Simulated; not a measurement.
# Rb2MoNaF6Ag6I2O2, PBE: a self-consistent calculation at fixed positions

Program: an electronic-structure code (development build), plane waves with its own PAW datasets. The cell is a stack of two films. It was generated, and needn't be a real material.

## Input

Lengths are in Å, energies in eV and positions fractional. Keys for the starting density, mixing and convergence are left out.

```yaml
crystal:
  lattice:
    - [6.131219, 0.034861, 0.008172]
    - [-0.032865, -5.772926, 0.008542]
    - [0.013691, -0.015181, 10.740474]
  atoms:
    - { symbol: Rb, position: [0.023363, 0.004983, 0.113151] }
    - { symbol: Rb, position: [0.589771, 0.4818, 0.128941] }
    - { symbol: Mo, position: [0.050355, 0.49801, 0.30834] }
    - { symbol: Na, position: [0.532021, 0.993518, 0.298362] }
    - { symbol: F, position: [0.536526, 0.986254, 0.096738] }
    - { symbol: F, position: [0.298357, 0.741436, 0.303784] }
    - { symbol: F, position: [0.075566, 0.450588, 0.112616] }
    - { symbol: F, position: [0.799417, 0.263576, 0.292115] }
    - { symbol: F, position: [0.254675, 0.289946, 0.305588] }
    - { symbol: F, position: [0.831429, 0.759828, 0.297408] }
    - { symbol: Ag, position: [0.594851, 0.87448, 0.793917] }
    - { symbol: Ag, position: [0.334301, 0.369919, 0.88812] }
    - { symbol: Ag, position: [0.13155, 0.881583, 0.796064] }
    - { symbol: Ag, position: [0.107208, 0.372305, 0.610059] }
    - { symbol: Ag, position: [0.371878, 0.857207, 0.535946] }
    - { symbol: Ag, position: [0.559937, 0.389036, 0.616774] }
    - { symbol: I, position: [0.847075, 0.912421, 0.518982] }
    - { symbol: I, position: [0.854811, 0.414218, 0.900545] }
    - { symbol: O, position: [0.35183, 0.688823, 0.699683] }
    - { symbol: O, position: [0.328696, 0.16276, 0.716064] }
kpoints:
  mp_grid: { grid: [3, 3, 2], shift: [0.0, 0.0, 0.5] }
magnetization:
  spin_polarized: false
scf:
  occupations: { method: gaussian, width: 0.0326 }
  lower_state_search: "off"
hamiltonian:
  pseudopotentials: { kind: paw }
  xc: pbe
basis:
  ecutwfc: 420
```

## Result

- Free energy: -79527.4284 eV per cell, -3976.3714 eV per atom (its zero depends on the PAW datasets)
- Energy extrapolated to zero smearing: -79527.4210 eV per cell
- Valence electrons: 243
- k-points at the start of the run: 9
- Spin: not polarised

Electrons near each atom are the smooth valence density's integral over a sphere (radii in Å: Rb 1.40, Mo 1.40, Na 1.40, F 0.96, Ag 1.40, I 1.40, O 0.95). The spheres may overlap, only waves up to 11 Å⁻¹ are summed, and the values aren't ionic charges.

| Atom | Electrons |
|---|---|
| Rb 1 | 7.50 |
| Rb 2 | 7.56 |
| Mo 3 | 13.13 |
| Na 4 | 8.61 |
| F 5 | 6.66 |
| F 6 | 6.72 |
| F 7 | 6.69 |
| F 8 | 6.73 |
| F 9 | 6.82 |
| F 10 | 6.73 |
| Ag 11 | 17.96 |
| Ag 12 | 17.92 |
| Ag 13 | 18.08 |
| Ag 14 | 17.94 |
| Ag 15 | 18.09 |
| Ag 16 | 17.94 |
| I 17 | 15.03 |
| I 18 | 15.10 |
| O 19 | 5.65 |
| O 20 | 5.57 |

Long-wave Fourier components of the smooth valence density, as its integral over the cell times exp(-iG·r), in electrons:

| h k l | d, Å | Re | Im |
|---|---|---|---|
| 0 0 1 | 10.740 | -20.2 | 31.2 |
| 1 0 0 | 6.131 | -7.46 | -21.5 |
| 0 1 0 | 5.773 | -5.78 | -0.21 |
| 0 0 2 | 5.370 | -28.6 | -0.44 |
| 1 0 1 | 5.330 | 21.0 | -12.1 |
| 1 0 -1 | 5.319 | -12.6 | 23.4 |
| 0 1 1 | 5.091 | -12.4 | -11.3 |
| 0 1 -1 | 5.079 | -11.2 | -16.5 |
| 1 -1 0 | 4.227 | -14.8 | 16.1 |
| 1 1 0 | 4.179 | -21.2 | 0.22 |
| 1 0 2 | 4.045 | 0.92 | 19.9 |
| 1 0 -2 | 4.034 | 4.45 | 0.27 |
| 0 1 2 | 3.938 | -12.8 | -4.79 |
| 1 -1 -1 | 3.934 | -2.59 | -27.1 |

This state isn't known to be the ground state.
